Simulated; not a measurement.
# Na5ReO6, PBEsol: a self-consistent calculation at fixed positions

Program: an electronic-structure code (development build), plane waves with its own PAW datasets. The cell is a slab in vacuum. It was generated, and needn't be a real material.

## Input

Lengths are in Å, energies in eV and positions fractional. Keys for the starting density, mixing and convergence are left out.

```yaml
crystal:
  lattice:
    - [8.023819, 0.0, 0.0]
    - [-0.596507, 4.995098, 0.0]
    - [0.0, 0.0, 19.97358116]
  atoms:
    - { symbol: Na, position: [0.927391, 0.404091, 0.45116486] }
    - { symbol: Na, position: [0.776094, 0.828632, 0.50155835] }
    - { symbol: Na, position: [0.254345, 0.328047, 0.50168043] }
    - { symbol: Na, position: [0.424678, 0.889714, 0.45119991] }
    - { symbol: Na, position: [0.15799, 0.771482, 0.54802348] }
    - { symbol: Re, position: [0.618708, 0.277632, 0.55585178] }
    - { symbol: O, position: [0.038904, 0.069746, 0.48850172] }
    - { symbol: O, position: [0.537556, 0.523667, 0.51276986] }
    - { symbol: O, position: [0.647439, 0.185198, 0.46583634] }
    - { symbol: O, position: [0.149476, 0.688111, 0.44414822] }
    - { symbol: O, position: [0.429323, 0.087321, 0.54529539] }
    - { symbol: O, position: [0.822342, 0.469501, 0.54563867] }
kpoints:
  mp_grid: { grid: [3, 4, 1], shift: [0.5, 0.5, 0.0] }
magnetization:
  spin_polarized: false
scf:
  occupations: { method: fermi_dirac }
hamiltonian:
  pseudopotentials: { kind: paw }
  xc: pbesol
basis:
  ecutwfc: 420
```

## Result

- Free energy: -21474.7079 eV per cell, -1789.5590 eV per atom (its zero depends on the PAW datasets)
- Energy extrapolated to zero smearing: -21474.5729 eV per cell
- Valence electrons: 96
- k-points at the start of the run: 6
- Spin: not polarised

Electrons near each atom are the smooth valence density's integral over a sphere (radii in Å: Na 1.40, Re 1.40, O 0.95). The spheres may overlap, only waves up to 11 Å⁻¹ are summed, and the values aren't ionic charges.

| Atom | Electrons |
|---|---|
| Na 1 | 8.69 |
| Na 2 | 8.61 |
| Na 3 | 8.67 |
| Na 4 | 8.52 |
| Na 5 | 8.49 |
| Re 6 | 15.47 |
| O 7 | 5.46 |
| O 8 | 5.83 |
| O 9 | 5.68 |
| O 10 | 5.44 |
| O 11 | 5.85 |
| O 12 | 5.73 |

Long-wave Fourier components of the smooth valence density, as its integral over the cell times exp(-iG·r), in electrons:

| h k l | d, Å | Re | Im |
|---|---|---|---|
| 0 0 1 | 19.974 | -92.0 | 2.49 |
| 0 0 2 | 9.987 | 80.8 | -4.33 |
| 1 0 0 | 7.967 | -6.51 | 4.38 |
| 1 0 1 | 7.400 | 3.25 | -8.26 |
| 1 0 -1 | 7.400 | 8.84 | 0.01 |
| 0 0 3 | 6.658 | -64.4 | 5.18 |
| 1 0 2 | 6.228 | 0.07 | 10.9 |
| 1 0 -2 | 6.228 | -9.65 | -3.99 |
| 1 0 3 | 5.109 | -2.65 | -12.0 |
| 1 0 -3 | 5.109 | 8.82 | 6.81 |
| 0 1 0 | 4.995 | -2.26 | -8.52 |
| 0 0 4 | 4.993 | 45.6 | -5.01 |
| 0 1 1 | 4.846 | 5.37 | 7.12 |
| 0 1 -1 | 4.846 | -1.31 | 9.07 |

This state isn't known to be the ground state.
